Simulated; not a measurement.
# Ba4Ir2Ga2N2, PBE: a self-consistent calculation at fixed positions

Program: an electronic-structure code (development build), plane waves with its own PAW datasets. The cell is a known structure type with other elements put in, at an estimated volume. It was generated, and needn't be a real material.

## Input

Lengths are in Å, energies in eV and positions fractional. Keys for the starting density, mixing and convergence are left out.

```yaml
crystal:
  lattice:
    - [7.143745, 0.0, 0.0]
    - [0.0, 4.148871, 0.0]
    - [-2.968611, 0.0, 8.685449]
  atoms:
    - { symbol: Ba, position: [0.7962, 0.25, 0.0384] }
    - { symbol: Ba, position: [0.2038, 0.75, 0.9616] }
    - { symbol: Ba, position: [0.8108, 0.25, 0.6173] }
    - { symbol: Ba, position: [0.1892, 0.75, 0.3827] }
    - { symbol: Ir, position: [0.3403, 0.25, 0.7034] }
    - { symbol: Ir, position: [0.6597, 0.75, 0.2966] }
    - { symbol: Ga, position: [0.4609, 0.25, 0.2464] }
    - { symbol: Ga, position: [0.5391, 0.75, 0.7536] }
    - { symbol: "N", position: [0.185, 0.25, 0.174] }
    - { symbol: "N", position: [0.815, 0.75, 0.826] }
kpoints:
  mp_grid: { grid: [3, 4, 2], shift: [0.5, 0.0, 0.5] }
magnetization:
  spin_polarized: false
scf:
  occupations: { method: fermi_dirac, width: 0.0341 }
  lower_state_search: "off"
hamiltonian:
  pseudopotentials: { kind: paw }
  xc: pbe
basis:
  ecutwfc: 420
```

## Result

- Free energy: -56006.5216 eV per cell, -5600.6522 eV per atom (its zero depends on the PAW datasets)
- Energy extrapolated to zero smearing: -56006.5127 eV per cell
- Valence electrons: 110
- k-points at the start of the run: 9
- Spin: not polarised

Electrons near each atom are the smooth valence density's integral over a sphere (radii in Å: Ba 1.40, Ir 1.40, Ga 1.40, N 1.02). The spheres may overlap, only waves up to 11 Å⁻¹ are summed, and the values aren't ionic charges.

| Atom | Electrons |
|---|---|
| Ba 1 | 7.41 |
| Ba 2 | 7.41 |
| Ba 3 | 7.38 |
| Ba 4 | 7.38 |
| Ir 5 | 15.87 |
| Ir 6 | 15.87 |
| Ga 7 | 12.56 |
| Ga 8 | 12.56 |
| N 9 | 4.77 |
| N 10 | 4.77 |

Long-wave Fourier components of the smooth valence density, as its integral over the cell times exp(-iG·r), in electrons:

| h k l | d, Å | Re | Im |
|---|---|---|---|
| 0 0 1 | 8.685 | -0.21 | 0.00 |
| 1 0 0 | 6.760 | -25.6 | 0.00 |
| 1 0 -1 | 6.439 | 1.01 | 0.00 |
| 1 0 1 | 4.655 | 10.1 | 0.00 |
| 1 0 -2 | 4.349 | 37.2 | 0.00 |
| 0 0 2 | 4.343 | -37.1 | 0.00 |
| 0 1 1 | 3.744 | -0.16 | 0.00 |
| 0 1 -1 | 3.744 | 0.16 | 0.00 |
| 2 0 -1 | 3.563 | 17.4 | 0.00 |
| 1 1 0 | 3.536 | -14.5 | 0.00 |
| 1 -1 0 | 3.536 | 14.5 | 0.00 |
| 1 1 -1 | 3.487 | -1.58 | 0.00 |
| 1 -1 -1 | 3.487 | 1.58 | 0.00 |
| 2 0 0 | 3.380 | -10.7 | 0.00 |

This state isn't known to be the ground state.
